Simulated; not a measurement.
# S4Rb4Mn2, a composed functional: a self-consistent calculation at fixed positions

Program: an electronic-structure code (development build), plane waves with its own PAW datasets. The cell is a slab in vacuum. It was generated, and needn't be a real material.

## Input

Lengths are in Å, energies in eV and positions fractional. Keys for the starting density, mixing and convergence are left out.

```yaml
crystal:
  lattice:
    - [7.49706, 0.0, 0.0]
    - [3.902901, 7.3156, 0.0]
    - [0.0, 0.0, 22.33481745]
  atoms:
    - { symbol: S, position: [0.31393, 0.777217, 0.39202253] }
    - { symbol: S, position: [0.766908, 0.078815, 0.45013576] }
    - { symbol: S, position: [0.258194, 0.900587, 0.58621007] }
    - { symbol: S, position: [3.8e-05, 0.559393, 0.52562006] }
    - { symbol: Rb, position: [0.266806, 0.159956, 0.46376199] }
    - { symbol: Rb, position: [0.83666, 0.67559, 0.38057173] }
    - { symbol: Rb, position: [0.5666, 0.496472, 0.50612171] }
    - { symbol: Rb, position: [0.678519, 0.993422, 0.5911135] }
    - { symbol: Mn, position: [0.05965, 0.838335, 0.48163355] }
    - { symbol: Mn, position: [0.192442, 0.626253, 0.61942828] }
kpoints:
  mp_grid: { grid: [3, 3, 1], shift: [0.5, 0.0, 0.0] }
magnetization:
  spin_polarized: false
scf:
  occupations: { method: methfessel_paxton, width: 0.0112 }
  lower_state_search: "off"
hamiltonian:
  pseudopotentials: { kind: paw }
  xc: { exchange: { rpbe: 0.87, pbe: 0.13 }, correlation: pbe }
efield:
  axis: 3
  dipole_correction: true
basis:
  ecutwfc: 420
```

## Result

- Free energy: -24518.0101 eV per cell, -2451.8010 eV per atom (its zero depends on the PAW datasets)
- Energy extrapolated to zero smearing: -24518.0102 eV per cell
- Valence electrons: 90
- k-points at the start of the run: 5
- Spin: not polarised

Electrons near each atom are the smooth valence density's integral over a sphere (radii in Å: S 1.32, Rb 1.40, Mn 1.40). The spheres may overlap, only waves up to 11 Å⁻¹ are summed, and the values aren't ionic charges.

| Atom | Electrons |
|---|---|
| S 1 | 5.10 |
| S 2 | 5.25 |
| S 3 | 5.09 |
| S 4 | 5.13 |
| Rb 5 | 7.46 |
| Rb 6 | 7.44 |
| Rb 7 | 7.46 |
| Rb 8 | 7.45 |
| Mn 9 | 14.01 |
| Mn 10 | 13.80 |

Long-wave Fourier components of the smooth valence density, as its integral over the cell times exp(-iG·r), in electrons:

| h k l | d, Å | Re | Im |
|---|---|---|---|
| 0 0 1 | 22.335 | -78.2 | 4.00 |
| 0 0 2 | 11.167 | 49.1 | -5.28 |
| 0 0 3 | 7.445 | -17.2 | 2.46 |
| 0 1 0 | 7.316 | 3.39 | 30.3 |
| 0 1 1 | 6.952 | -6.25 | -27.1 |
| 0 1 -1 | 6.952 | -2.63 | -21.1 |
| 1 1 0 | 6.729 | 11.9 | 20.4 |
| 1 0 0 | 6.615 | 14.1 | -14.3 |
| 1 1 1 | 6.443 | -20.8 | -12.7 |
| 1 1 -1 | 6.443 | -1.73 | -21.1 |
| 1 0 1 | 6.342 | -4.41 | 11.1 |
| 1 0 -1 | 6.342 | -20.8 | 12.2 |
| 0 1 2 | 6.120 | 9.73 | 14.2 |
| 0 1 -2 | 6.120 | 3.26 | 4.07 |

This state isn't known to be the ground state.
